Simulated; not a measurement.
# N2Ti2Bi2, LDA +U: a self-consistent calculation at fixed positions

Program: an electronic-structure code (development build), plane waves with its own PAW datasets. The cell is a known structure type with other elements put in, at an estimated volume. It was generated, and needn't be a real material.

## Input

Lengths are in Å, energies in eV and positions fractional. Keys for the starting density, mixing and convergence are left out.

```yaml
crystal:
  lattice:
    - [3.73376591, 0.0, 0.0]
    - [0.0, 3.33016709, 0.0]
    - [0.0, 0.0, 8.48410923]
  atoms:
    - { symbol: "N", position: [0.0, 0.0, 0.97] }
    - { symbol: "N", position: [0.5, 0.5, 0.03] }
    - { symbol: Ti, position: [0.0, 0.5, 0.08] }
    - { symbol: Ti, position: [0.5, 0.0, 0.92] }
    - { symbol: Bi, position: [0.0, 0.0, 0.315] }
    - { symbol: Bi, position: [0.5, 0.5, 0.685] }
kpoints:
  mp_grid: { grid: [5, 5, 2], shift: [0.5, 0.0, 0.0] }
magnetization:
  spin_polarized: true
  magnetic_field: 6.05
scf:
  occupations: { method: fermi_dirac }
hamiltonian:
  pseudopotentials: { kind: paw }
  xc: lda
  hubbard:
    projectors: all-electron-ortho-atomic
    sites: [{ species: Ti, l: d, u_eff: 6.16 }]
basis:
  ecutwfc: 420
```

## Result

- Free energy: -29810.7824 eV per cell, -4968.4637 eV per atom (its zero depends on the PAW datasets)
- Energy extrapolated to zero smearing: -29810.7325 eV per cell
- Valence electrons: 64
- k-points at the start of the run: 18
- Spin: collinear, with every site's spin moment under 0.01 μB

Electrons near each atom are the smooth valence density's integral over a sphere (radii in Å: N 1.02, Ti 1.40, Bi 1.40). The spheres may overlap, only waves up to 11 Å⁻¹ are summed, and the values aren't ionic charges.

| Atom | Electrons |
|---|---|
| N 1 | 5.25 |
| N 2 | 5.25 |
| Ti 3 | 12.35 |
| Ti 4 | 12.35 |
| Bi 5 | 12.98 |
| Bi 6 | 12.98 |

Long-wave Fourier components of the smooth valence density, as its integral over the cell times exp(-iG·r), in electrons:

| h k l | d, Å | Re | Im |
|---|---|---|---|
| 0 0 1 | 8.484 | 18.0 | 0.00 |
| 0 0 2 | 4.242 | 3.03 | 0.00 |
| 1 0 1 | 3.417 | 0.00 | -22.8 |
| 1 0 -1 | 3.417 | 0.00 | 22.8 |
| 0 1 1 | 3.100 | 0.00 | -6.41 |
| 0 1 -1 | 3.100 | 0.00 | 6.41 |
| 0 0 3 | 2.828 | 20.3 | 0.00 |
| 1 0 2 | 2.803 | 0.00 | 1.41 |
| 1 0 -2 | 2.803 | 0.00 | -1.41 |
| 0 1 2 | 2.619 | 0.00 | 22.9 |
| 0 1 -2 | 2.619 | 0.00 | -22.9 |
| 1 1 0 | 2.485 | 6.09 | 0.00 |
| 1 -1 0 | 2.485 | 6.09 | 0.00 |
| 1 1 1 | 2.385 | -9.44 | 0.00 |

This state isn't known to be the ground state.
